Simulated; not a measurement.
# Yb2S4Na2, r2SCAN +U: a self-consistent calculation at fixed positions

Program: an electronic-structure code (development build), plane waves with its own PAW datasets. The cell is strained, with displaced atoms. It was generated, and needn't be a real material.

## Input

Lengths are in Å, energies in eV and positions fractional. Keys for the starting density, mixing and convergence are left out.

```yaml
crystal:
  lattice:
    - [6.042633, 3.464483, -0.031099]
    - [-2.011208, 3.459282, 0.001249]
    - [-2.039985, 1.138913, 6.757234]
  atoms:
    - { symbol: Yb, position: [0.99666, 0.011119, 0.972689] }
    - { symbol: Yb, position: [0.511977, 0.515722, 0.030851] }
    - { symbol: S, position: [0.133936, 0.608181, 0.777655] }
    - { symbol: S, position: [0.667016, 0.119429, 0.769014] }
    - { symbol: S, position: [0.37158, 0.914145, 0.224091] }
    - { symbol: S, position: [0.90058, 0.375218, 0.2419] }
    - { symbol: Na, position: [0.251213, 0.218742, 0.520573] }
    - { symbol: Na, position: [0.757509, 0.768463, 0.491194] }
kpoints:
  mp_grid: { grid: [3, 5, 3], shift: [0.0, 0.0, 0.0] }
magnetization:
  spin_polarized: true
scf:
  occupations: { method: fermi_dirac }
hamiltonian:
  pseudopotentials: { kind: paw }
  xc: r2scan
  hubbard:
    projectors: all-electron-ortho-atomic
    sites: [{ species: Yb, l: f, u_eff: 5.23 }]
basis:
  ecutwfc: 500
```

## Result

- Free energy: -34225.9351 eV per cell, -4278.2419 eV per atom (its zero depends on the PAW datasets)
- Energy extrapolated to zero smearing: -34225.9281 eV per cell
- Valence electrons: 90
- k-points at the start of the run: 23
- Spin: collinear
- Total spin moment of the cell: about 0.0 μB

Electrons near each atom are the smooth valence density's integral over a sphere (radii in Å: Yb 1.40, S 1.32, Na 1.40). The spheres may overlap, only waves up to 11 Å⁻¹ are summed, and the values aren't ionic charges. The spin moments are the program's own, from other spheres that don't overlap.

| Atom | Electrons | Spin moment, μB |
|---|---|---|
| Yb 1 | 21.86 | -0.98 |
| Yb 2 | 21.71 | 0.95 |
| S 3 | 5.42 | 0.00 |
| S 4 | 5.41 | 0.01 |
| S 5 | 5.40 | 0.00 |
| S 6 | 5.35 | 0.00 |
| Na 7 | 8.23 | 0.00 |
| Na 8 | 8.24 | 0.00 |

Long-wave Fourier components of the smooth valence density, as its integral over the cell times exp(-iG·r), in electrons:

| h k l | d, Å | Re | Im |
|---|---|---|---|
| 1 0 0 | 6.854 | 1.97 | 2.04 |
| 0 0 1 | 6.751 | 28.9 | 0.08 |
| 1 0 -1 | 5.305 | -0.68 | -6.21 |
| 1 0 1 | 4.431 | 0.30 | 8.46 |
| 0 1 1 | 3.837 | -0.54 | 6.75 |
| 0 1 0 | 3.836 | 2.73 | -0.30 |
| 1 -1 -1 | 3.431 | 20.6 | 2.82 |
| 2 0 0 | 3.427 | 19.5 | -0.79 |
| 1 1 0 | 3.413 | 20.0 | -3.98 |
| 0 0 2 | 3.376 | 33.5 | -1.22 |
| 2 0 -1 | 3.302 | 35.6 | 0.92 |
| 1 -1 0 | 3.285 | 35.5 | 2.15 |
| 1 1 1 | 3.271 | 34.3 | -2.36 |
| 1 0 -2 | 3.268 | 2.27 | -11.5 |

This state isn't known to be the ground state.
